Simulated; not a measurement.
# As2Li6, PBE: a self-consistent calculation at fixed positions

Program: an electronic-structure code (development build), plane waves with its own PAW datasets. The cell is strained, with displaced atoms. It was generated, and needn't be a real material.

## Input

Lengths are in Å, energies in eV and positions fractional. Keys for the starting density, mixing and convergence are left out.

```yaml
crystal:
  lattice:
    - [2.195149, 3.790766, -0.071808]
    - [-2.147625, 3.763328, -0.039522]
    - [-0.057477, -0.114429, 7.682986]
  atoms:
    - { symbol: As, position: [0.325775, 0.332837, 0.272236] }
    - { symbol: As, position: [0.692195, 0.654348, 0.74065] }
    - { symbol: Li, position: [0.021921, 0.975931, 0.238024] }
    - { symbol: Li, position: [0.996255, 0.007763, 0.747196] }
    - { symbol: Li, position: [0.331689, 0.316118, 0.591238] }
    - { symbol: Li, position: [0.637758, 0.688048, 0.100694] }
    - { symbol: Li, position: [0.342097, 0.293778, 0.881398] }
    - { symbol: Li, position: [0.693612, 0.665816, 0.403615] }
kpoints:
  mp_grid: { grid: [5, 5, 3], shift: [0.0, 0.5, 0.5] }
magnetization:
  spin_polarized: false
scf:
  occupations: { method: fermi_dirac }
  lower_state_search: "off"
hamiltonian:
  pseudopotentials: { kind: paw }
  xc: pbe
basis:
  ecutwfc: 420
```

## Result

- Free energy: -10945.7005 eV per cell, -1368.2126 eV per atom (its zero depends on the PAW datasets)
- Energy extrapolated to zero smearing: -10945.7004 eV per cell
- Valence electrons: 48
- k-points at the start of the run: 38
- Spin: not polarised

Electrons near each atom are the smooth valence density's integral over a sphere (radii in Å: As 1.40, Li 1.40). The spheres may overlap, only waves up to 11 Å⁻¹ are summed, and the values aren't ionic charges.

| Atom | Electrons |
|---|---|
| As 1 | 14.17 |
| As 2 | 14.18 |
| Li 3 | 2.90 |
| Li 4 | 2.93 |
| Li 5 | 2.86 |
| Li 6 | 2.68 |
| Li 7 | 2.75 |
| Li 8 | 2.83 |

Long-wave Fourier components of the smooth valence density, as its integral over the cell times exp(-iG·r), in electrons:

| h k l | d, Å | Re | Im |
|---|---|---|---|
| 0 0 1 | 7.680 | -2.98 | 0.27 |
| 0 0 2 | 3.840 | -24.8 | 1.63 |
| 1 0 0 | 3.784 | -9.58 | 0.28 |
| 1 1 0 | 3.776 | -13.7 | -0.03 |
| 0 1 0 | 3.744 | -11.4 | -0.47 |
| 1 0 -1 | 3.432 | 16.9 | -0.34 |
| 1 1 -1 | 3.429 | -12.8 | -0.53 |
| 0 1 -1 | 3.368 | 15.3 | 1.55 |
| 0 1 1 | 3.363 | -11.9 | 0.46 |
| 1 0 1 | 3.358 | -15.5 | 1.65 |
| 1 1 1 | 3.349 | 15.9 | -1.74 |
| 1 0 -2 | 2.733 | -0.14 | 0.50 |
| 1 1 -2 | 2.733 | 8.89 | 1.43 |
| 0 1 -2 | 2.683 | 1.83 | 1.18 |

This state isn't known to be the ground state.
